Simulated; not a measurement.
# Ba2CuWO6, PBE: a self-consistent calculation at fixed positions

Program: an electronic-structure code (development build), plane waves with its own PAW datasets. The cell matches entry 1521256 of the Crystallography Open Database, at 0.975 times its volume per atom.

## Input

Lengths are in Å, energies in eV and positions fractional. Keys for the starting density, mixing and convergence are left out.

```yaml
crystal:
  lattice:
    - [0.0, 5.51739, 0.0]
    - [5.51739, 0.0, 0.0]
    - [2.758695, 2.758695, -4.281823]
  atoms:
    - { symbol: Ba, position: [0.75, 0.25, 0.5] }
    - { symbol: Ba, position: [0.25, 0.75, 0.5] }
    - { symbol: Cu, position: [0.0, 0.0, 0.0] }
    - { symbol: W, position: [0.5, 0.5, 0.0] }
    - { symbol: O, position: [0.238, 0.272, 0.0] }
    - { symbol: O, position: [0.272, 0.762, 0.0] }
    - { symbol: O, position: [0.762, 0.728, 0.0] }
    - { symbol: O, position: [0.728, 0.238, 0.0] }
    - { symbol: O, position: [0.28, 0.28, 0.44] }
    - { symbol: O, position: [0.72, 0.72, 0.56] }
kpoints:
  mp_grid: { grid: [4, 4, 4], shift: [0.0, 0.0, 0.5] }
magnetization:
  spin_polarized: false
scf:
  occupations: { method: fermi_dirac }
  lower_state_search: "off"
hamiltonian:
  pseudopotentials: { kind: paw }
  xc: pbe
basis:
  ecutwfc: 420
```

## Result

- Free energy: -32320.9193 eV per cell, -3232.0919 eV per atom (its zero depends on the PAW datasets)
- Energy extrapolated to zero smearing: -32320.8610 eV per cell
- Valence electrons: 89
- k-points at the start of the run: 12
- Spin: not polarised

Electrons near each atom are the smooth valence density's integral over a sphere (radii in Å: Ba 1.40, Cu 1.40, W 1.40, O 0.95). The spheres may overlap, only waves up to 11 Å⁻¹ are summed, and the values aren't ionic charges.

| Atom | Electrons |
|---|---|
| Ba 1 | 7.43 |
| Ba 2 | 7.43 |
| Cu 3 | 18.80 |
| W 4 | 13.74 |
| O 5 | 5.74 |
| O 6 | 5.74 |
| O 7 | 5.74 |
| O 8 | 5.74 |
| O 9 | 5.77 |
| O 10 | 5.77 |

Long-wave Fourier components of the smooth valence density, as its integral over the cell times exp(-iG·r), in electrons:

| h k l | d, Å | Re | Im |
|---|---|---|---|
| 0 1 0 | 4.638 | 3.83 | 0.00 |
| 1 0 0 | 4.638 | 3.83 | 0.00 |
| 0 1 1 | 4.638 | 3.83 | 0.00 |
| 1 0 1 | 4.638 | 3.83 | 0.00 |
| 0 0 1 | 4.282 | 25.9 | 0.00 |
| 1 1 1 | 3.901 | 24.8 | 0.00 |
| 1 -1 0 | 3.901 | 24.8 | 0.00 |
| 1 1 0 | 2.884 | 19.0 | 0.00 |
| 1 -1 1 | 2.884 | 19.0 | 0.00 |
| 1 -1 -1 | 2.884 | 19.0 | 0.00 |
| 1 1 2 | 2.884 | 19.0 | 0.00 |
| 0 2 1 | 2.759 | 18.2 | 0.00 |
| 2 0 1 | 2.759 | 18.2 | 0.00 |
| 0 1 2 | 2.535 | 11.3 | 0.00 |

This state isn't known to be the ground state.
